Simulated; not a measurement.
# Mn2Ti2O6, revPBE: a self-consistent calculation at fixed positions

Program: an electronic-structure code (development build), plane waves with its own PAW datasets. The cell matches entry 9007673 of the Crystallography Open Database, at 0.984 times its volume per atom.

## Input

Lengths are in Å, energies in eV and positions fractional. Keys for the starting density, mixing and convergence are left out.

```yaml
crystal:
  lattice:
    - [2.555398, 4.426075, 0.0]
    - [-2.555398, 4.426075, 0.0]
    - [0.0, -2.950716, 4.73487]
  atoms:
    - { symbol: Mn, position: [0.36002, 0.36002, 0.08006] }
    - { symbol: Mn, position: [0.63998, 0.63998, 0.91994] }
    - { symbol: Ti, position: [0.14758, 0.14758, 0.44274] }
    - { symbol: Ti, position: [0.85242, 0.85242, 0.55726] }
    - { symbol: O, position: [0.56283, 0.95603, 0.73179] }
    - { symbol: O, position: [0.21293, 0.56283, 0.73179] }
    - { symbol: O, position: [0.95603, 0.21293, 0.73179] }
    - { symbol: O, position: [0.43717, 0.04397, 0.26821] }
    - { symbol: O, position: [0.78707, 0.43717, 0.26821] }
    - { symbol: O, position: [0.04397, 0.78707, 0.26821] }
kpoints:
  mp_grid: { grid: [4, 4, 4], shift: [0.0, 0.0, 0.0] }
magnetization:
  spin_polarized: false
scf:
  occupations: { method: fermi_dirac }
  lower_state_search: "off"
hamiltonian:
  pseudopotentials: { kind: paw }
  xc: revpbe
basis:
  ecutwfc: 420
```

## Result

- Free energy: -16226.3892 eV per cell, -1622.6389 eV per atom (its zero depends on the PAW datasets)
- Energy extrapolated to zero smearing: -16226.1633 eV per cell
- Valence electrons: 90
- k-points at the start of the run: 14
- Spin: not polarised

Electrons near each atom are the smooth valence density's integral over a sphere (radii in Å: Mn 1.40, Ti 1.40, O 0.95). The spheres may overlap, only waves up to 11 Å⁻¹ are summed, and the values aren't ionic charges.

| Atom | Electrons |
|---|---|
| Mn 1 | 14.31 |
| Mn 2 | 14.31 |
| Ti 3 | 12.13 |
| Ti 4 | 12.13 |
| O 5 | 5.73 |
| O 6 | 5.73 |
| O 7 | 5.73 |
| O 8 | 5.73 |
| O 9 | 5.73 |
| O 10 | 5.73 |

Long-wave Fourier components of the smooth valence density, as its integral over the cell times exp(-iG·r), in electrons:

| h k l | d, Å | Re | Im |
|---|---|---|---|
| 0 0 1 | 4.735 | 0.83 | 0.00 |
| 0 1 0 | 4.226 | -1.97 | 0.00 |
| 1 0 0 | 4.226 | -1.97 | 0.00 |
| 1 1 -1 | 4.226 | -1.97 | 0.00 |
| 0 1 -1 | 3.756 | -12.4 | 0.00 |
| 1 0 -1 | 3.756 | -12.4 | 0.00 |
| 1 1 0 | 3.756 | -12.4 | 0.00 |
| 1 1 -2 | 2.770 | -27.3 | 0.00 |
| 0 1 1 | 2.770 | -27.3 | 0.00 |
| 1 0 1 | 2.770 | -27.3 | 0.00 |
| 1 2 -1 | 2.555 | 19.9 | 0.00 |
| 1 -1 0 | 2.555 | 19.9 | 0.00 |
| 2 1 -1 | 2.555 | 19.9 | 0.00 |
| 0 1 -2 | 2.391 | 3.16 | 0.00 |

This state isn't known to be the ground state.
